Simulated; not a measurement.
# SmBa2SbO6, BLYP: a self-consistent calculation at fixed positions

Program: an electronic-structure code (development build), plane waves with its own PAW datasets. The cell is strained, with displaced atoms. It was generated, and needn't be a real material.

## Input

Lengths are in Å, energies in eV and positions fractional. Keys for the starting density, mixing and convergence are left out.

```yaml
crystal:
  lattice:
    - [-0.068931, 4.341245, 4.411165]
    - [4.358133, 0.018939, 4.323295]
    - [4.445953, 4.341195, -0.06888]
  atoms:
    - { symbol: Sm, position: [0.506478, 0.48819, 0.505081] }
    - { symbol: Ba, position: [0.23869, 0.244225, 0.253045] }
    - { symbol: Ba, position: [0.754866, 0.758435, 0.730907] }
    - { symbol: Sb, position: [0.010089, 0.005457, 0.000781] }
    - { symbol: O, position: [0.765875, 0.243066, 0.23158] }
    - { symbol: O, position: [0.260128, 0.73988, 0.227465] }
    - { symbol: O, position: [0.258374, 0.758532, 0.744538] }
    - { symbol: O, position: [0.769246, 0.230544, 0.76238] }
    - { symbol: O, position: [0.238983, 0.240765, 0.776441] }
    - { symbol: O, position: [0.753802, 0.761902, 0.233758] }
kpoints:
  mp_grid: { grid: [4, 4, 4], shift: [0.0, 0.5, 0.5] }
magnetization:
  spin_polarized: true
  magnetic_field: -5.02
scf:
  occupations: { method: fermi_dirac, width: 0.0542 }
hamiltonian:
  pseudopotentials: { kind: paw }
  xc: blyp
basis:
  ecutwfc: 420
```

## Result

- Free energy: -30129.3793 eV per cell, -3012.9379 eV per atom (its zero depends on the PAW datasets)
- Energy extrapolated to zero smearing: -30129.3757 eV per cell
- Valence electrons: 87
- k-points at the start of the run: 32
- Spin: collinear
- Total spin moment of the cell: about -5.0 μB

Electrons near each atom are the smooth valence density's integral over a sphere (radii in Å: Sm 1.40, Ba 1.40, Sb 1.40, O 0.95). The spheres may overlap, only waves up to 11 Å⁻¹ are summed, and the values aren't ionic charges. The spin moments are the program's own, from other spheres that don't overlap.

| Atom | Electrons | Spin moment, μB |
|---|---|---|
| Sm 1 | 13.87 | -4.86 |
| Ba 2 | 7.31 | 0.00 |
| Ba 3 | 7.31 | 0.00 |
| Sb 4 | 13.30 | 0.00 |
| O 5 | 5.66 | 0.01 |
| O 6 | 5.66 | 0.02 |
| O 7 | 5.62 | 0.01 |
| O 8 | 5.66 | 0.03 |
| O 9 | 5.68 | 0.01 |
| O 10 | 5.61 | 0.01 |

Long-wave Fourier components of the smooth valence density, as its integral over the cell times exp(-iG·r), in electrons:

| h k l | d, Å | Re | Im |
|---|---|---|---|
| 1 0 0 | 5.127 | 1.18 | -0.26 |
| 0 0 1 | 5.127 | 1.72 | 0.31 |
| 1 1 1 | 5.023 | 0.76 | -1.13 |
| 0 1 0 | 4.994 | 1.65 | -1.24 |
| 0 1 1 | 4.434 | 21.8 | -0.28 |
| 1 1 0 | 4.400 | 21.9 | -1.85 |
| 1 0 1 | 4.332 | 21.9 | -1.85 |
| 1 0 -1 | 3.180 | 16.4 | -1.08 |
| 1 1 2 | 3.106 | 15.9 | -2.11 |
| 2 1 1 | 3.094 | 15.6 | -1.49 |
| 1 -1 0 | 3.092 | 15.9 | 1.59 |
| 0 1 -1 | 3.080 | 15.8 | -1.25 |
| 1 2 1 | 3.069 | 15.4 | 1.37 |
| 0 1 2 | 2.695 | 2.89 | -0.40 |

This state isn't known to be the ground state. An open f shell has many self-consistent states, and a run often ends in a higher one.
